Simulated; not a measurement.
# Ta5As4Sn, RPBE: a self-consistent calculation at fixed positions

Program: an electronic-structure code (development build), plane waves with its own PAW datasets. The cell is a crystal's, with a point defect. It was generated, and needn't be a real material.

## Input

Lengths are in Å, energies in eV and positions fractional. Keys for the starting density, mixing and convergence are left out.

```yaml
crystal:
  lattice:
    - [0.001876, 0.004273, 3.609495]
    - [5.182845, -5.173902, 1.801324]
    - [5.184651, 5.177584, -1.795964]
  atoms:
    - { symbol: Ta, position: [0.984786, 0.005875, 0.987632] }
    - { symbol: As, position: [0.307396, 0.791613, 0.343142] }
    - { symbol: As, position: [0.001494, 0.681104, 0.739461] }
    - { symbol: As, position: [0.751455, 0.215414, 0.680934] }
    - { symbol: As, position: [0.89966, 0.323449, 0.240259] }
    - { symbol: Ta, position: [0.385267, 0.92814, 0.655882] }
    - { symbol: Ta, position: [0.30745, 0.337027, 0.940742] }
    - { symbol: Ta, position: [0.625909, 0.06905, 0.345293] }
    - { symbol: Ta, position: [0.730267, 0.659215, 0.076216] }
    - { symbol: Sn, position: [0.507929, 0.522801, 0.543994] }
kpoints:
  mp_grid: { grid: [5, 3, 3], shift: [0.0, 0.5, 0.5] }
magnetization:
  spin_polarized: false
scf:
  occupations: { method: fermi_dirac }
  lower_state_search: "off"
hamiltonian:
  pseudopotentials: { kind: paw }
  xc: rpbe
basis:
  ecutwfc: 420
```

## Result

- Free energy: -75203.9127 eV per cell, -7520.3913 eV per atom (its zero depends on the PAW datasets)
- Energy extrapolated to zero smearing: -75203.8199 eV per cell
- Valence electrons: 139
- k-points at the start of the run: 23
- Spin: not polarised

Electrons near each atom are the smooth valence density's integral over a sphere (radii in Å: Ta 1.40, As 1.40, Sn 1.40). The spheres may overlap, only waves up to 11 Å⁻¹ are summed, and the values aren't ionic charges.

| Atom | Electrons |
|---|---|
| Ta 1 | 11.01 |
| As 2 | 14.49 |
| As 3 | 14.43 |
| As 4 | 14.46 |
| As 5 | 14.23 |
| Ta 6 | 11.30 |
| Ta 7 | 11.02 |
| Ta 8 | 11.13 |
| Ta 9 | 10.91 |
| Sn 10 | 12.53 |

Long-wave Fourier components of the smooth valence density, as its integral over the cell times exp(-iG·r), in electrons:

| h k l | d, Å | Re | Im |
|---|---|---|---|
| 0 0 1 | 7.329 | -6.23 | 4.22 |
| 0 1 0 | 7.324 | 2.21 | 1.41 |
| 0 1 1 | 5.184 | -4.06 | -7.13 |
| 0 1 -1 | 5.178 | -0.19 | -4.00 |
| 0 0 2 | 3.665 | -13.4 | -5.90 |
| 0 2 0 | 3.662 | -13.8 | -1.90 |
| 1 0 0 | 3.411 | -0.26 | 8.97 |
| 1 1 0 | 3.410 | 17.2 | -4.91 |
| 1 0 -1 | 3.408 | 18.3 | -1.07 |
| 1 1 -1 | 3.406 | 3.81 | 4.89 |
| 0 1 2 | 3.279 | -5.13 | 10.6 |
| 0 2 1 | 3.277 | 8.70 | 3.21 |
| 0 1 -2 | 3.276 | -1.71 | -6.12 |
| 0 2 -1 | 3.274 | -13.6 | 0.59 |

This state isn't known to be the ground state.
